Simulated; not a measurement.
# Zr4Na2S8, PBE: a self-consistent calculation at fixed positions

Program: an electronic-structure code (development build), plane waves with its own PAW datasets. The cell is a known structure type with other elements put in, then strained and with its atoms displaced. It was generated, and needn't be a real material.

## Input

Lengths are in Å, energies in eV and positions fractional. Keys for the starting density, mixing and convergence are left out.

```yaml
crystal:
  lattice:
    - [-6.7e-05, 5.252791, 5.294411]
    - [5.237364, 0.011436, 5.282907]
    - [5.23465, 5.238574, 0.01415]
  atoms:
    - { symbol: Zr, position: [0.610135, 0.623357, 0.621652] }
    - { symbol: Zr, position: [0.107135, 0.626997, 0.622421] }
    - { symbol: Zr, position: [0.621863, 0.616538, 0.109128] }
    - { symbol: Zr, position: [0.622102, 0.112427, 0.616702] }
    - { symbol: Na, position: [0.99919, 0.990157, 0.997645] }
    - { symbol: Na, position: [0.251798, 0.234491, 0.24467] }
    - { symbol: S, position: [0.381617, 0.384022, 0.345102] }
    - { symbol: S, position: [0.371777, 0.897882, 0.875582] }
    - { symbol: S, position: [0.363735, 0.393873, 0.885504] }
    - { symbol: S, position: [0.875081, 0.385655, 0.854348] }
    - { symbol: S, position: [0.873557, 0.380495, 0.377792] }
    - { symbol: S, position: [0.864904, 0.864815, 0.870324] }
    - { symbol: S, position: [0.385758, 0.879721, 0.353603] }
    - { symbol: S, position: [0.870395, 0.870492, 0.382193] }
kpoints:
  mp_grid: { grid: [3, 3, 3], shift: [0.0, 0.5, 0.0] }
magnetization:
  spin_polarized: false
scf:
  occupations: { method: fermi_dirac }
  lower_state_search: "off"
hamiltonian:
  pseudopotentials: { kind: paw }
  xc: pbe
basis:
  ecutwfc: 420
```

## Result

- Free energy: -26942.3746 eV per cell, -1924.4553 eV per atom (its zero depends on the PAW datasets)
- Energy extrapolated to zero smearing: -26942.2709 eV per cell
- Valence electrons: 114
- k-points at the start of the run: 14
- Spin: not polarised

Electrons near each atom are the smooth valence density's integral over a sphere (radii in Å: Zr 1.40, Na 1.40, S 1.32). The spheres may overlap, only waves up to 11 Å⁻¹ are summed, and the values aren't ionic charges.

| Atom | Electrons |
|---|---|
| Zr 1 | 9.97 |
| Zr 2 | 9.97 |
| Zr 3 | 10.01 |
| Zr 4 | 9.96 |
| Na 5 | 8.89 |
| Na 6 | 9.21 |
| S 7 | 5.46 |
| S 8 | 5.50 |
| S 9 | 5.43 |
| S 10 | 5.51 |
| S 11 | 5.42 |
| S 12 | 5.49 |
| S 13 | 5.46 |
| S 14 | 5.52 |

Long-wave Fourier components of the smooth valence density, as its integral over the cell times exp(-iG·r), in electrons:

| h k l | d, Å | Re | Im |
|---|---|---|---|
| 1 0 0 | 6.075 | -6.25 | 5.93 |
| 1 1 1 | 6.075 | -4.31 | -6.91 |
| 0 1 0 | 6.057 | -5.33 | 7.00 |
| 0 0 1 | 6.053 | -4.61 | 5.23 |
| 1 1 0 | 5.282 | -1.85 | -0.19 |
| 1 0 1 | 5.240 | -2.65 | -0.17 |
| 0 1 1 | 5.236 | -2.52 | -0.61 |
| 2 1 1 | 3.729 | 14.5 | 0.41 |
| 1 2 1 | 3.719 | 14.0 | -0.57 |
| 1 0 -1 | 3.717 | 14.2 | -3.10 |
| 0 1 -1 | 3.711 | 14.3 | 0.56 |
| 1 -1 0 | 3.705 | 14.3 | -1.42 |
| 1 1 2 | 3.703 | 14.5 | 0.89 |
| 2 2 1 | 3.185 | 18.8 | -12.0 |

This state isn't known to be the ground state.
